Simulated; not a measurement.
# Cs2Cl6Mo, a composed functional: a self-consistent calculation at fixed positions

Program: an electronic-structure code (development build), plane waves with its own PAW datasets. The cell is a known structure type with other elements put in, then strained and with its atoms displaced. It was generated, and needn't be a real material.

## Input

Lengths are in Å, energies in eV and positions fractional. Keys for the starting density, mixing and convergence are left out.

```yaml
crystal:
  lattice:
    - [0.076252, 5.333014, 5.058795]
    - [5.292697, 0.084322, 5.050725]
    - [5.210316, 5.242563, 0.166703]
  atoms:
    - { symbol: Cs, position: [0.245107, 0.258386, 0.255522] }
    - { symbol: Cs, position: [0.741517, 0.754248, 0.748337] }
    - { symbol: Cl, position: [0.76333, 0.225254, 0.231946] }
    - { symbol: Cl, position: [0.234164, 0.774576, 0.218574] }
    - { symbol: Cl, position: [0.247074, 0.768052, 0.762746] }
    - { symbol: Cl, position: [0.769614, 0.228374, 0.766896] }
    - { symbol: Cl, position: [0.236994, 0.243132, 0.766984] }
    - { symbol: Cl, position: [0.757171, 0.783363, 0.223817] }
    - { symbol: Mo, position: [0.994643, 0.003084, 0.00112] }
kpoints:
  mp_grid: { grid: [3, 3, 3], shift: [0.0, 0.5, 0.5] }
magnetization:
  spin_polarized: false
scf:
  occupations: { method: fermi_dirac }
  lower_state_search: "off"
hamiltonian:
  pseudopotentials: { kind: paw }
  xc: { exchange: pbe, correlation: pbe }
basis:
  ecutwfc: 420
```

## Result

- Free energy: -22787.2636 eV per cell, -2531.9182 eV per atom (its zero depends on the PAW datasets)
- Energy extrapolated to zero smearing: -22787.0934 eV per cell
- Valence electrons: 74
- k-points at the start of the run: 14
- Spin: not polarised

Electrons near each atom are the smooth valence density's integral over a sphere (radii in Å: Cs 1.40, Cl 1.28, Mo 1.40). The spheres may overlap, only waves up to 11 Å⁻¹ are summed, and the values aren't ionic charges.

| Atom | Electrons |
|---|---|
| Cs 1 | 6.69 |
| Cs 2 | 6.69 |
| Cl 3 | 6.25 |
| Cl 4 | 6.24 |
| Cl 5 | 6.22 |
| Cl 6 | 6.23 |
| Cl 7 | 6.23 |
| Cl 8 | 6.28 |
| Mo 9 | 12.62 |

Long-wave Fourier components of the smooth valence density, as the integral over the cell of the density times exp(-iG·r), in electrons:

| h k l | d, Å | Re | Im |
|---|---|---|---|
| 1 1 1 | 6.063 | 16.5 | 0.09 |
| 1 0 0 | 5.940 | 14.1 | 0.30 |
| 0 1 0 | 5.929 | 16.2 | -0.34 |
| 0 0 1 | 5.800 | 15.7 | 0.14 |
| 1 0 1 | 5.243 | 10.7 | -0.09 |
| 0 1 1 | 5.211 | 10.6 | -0.29 |
| 1 1 0 | 4.968 | 10.5 | 0.47 |
| 1 -1 0 | 3.700 | 8.89 | 2.58 |
| 1 1 2 | 3.693 | 9.16 | -1.05 |
| 2 1 1 | 3.669 | 8.69 | 0.45 |
| 1 2 1 | 3.653 | 9.08 | 0.43 |
| 0 1 -1 | 3.546 | 8.90 | 1.10 |
| 1 0 -1 | 3.541 | 8.38 | 0.82 |
| 2 1 2 | 3.183 | 6.20 | 0.06 |

This state isn't known to be the ground state.
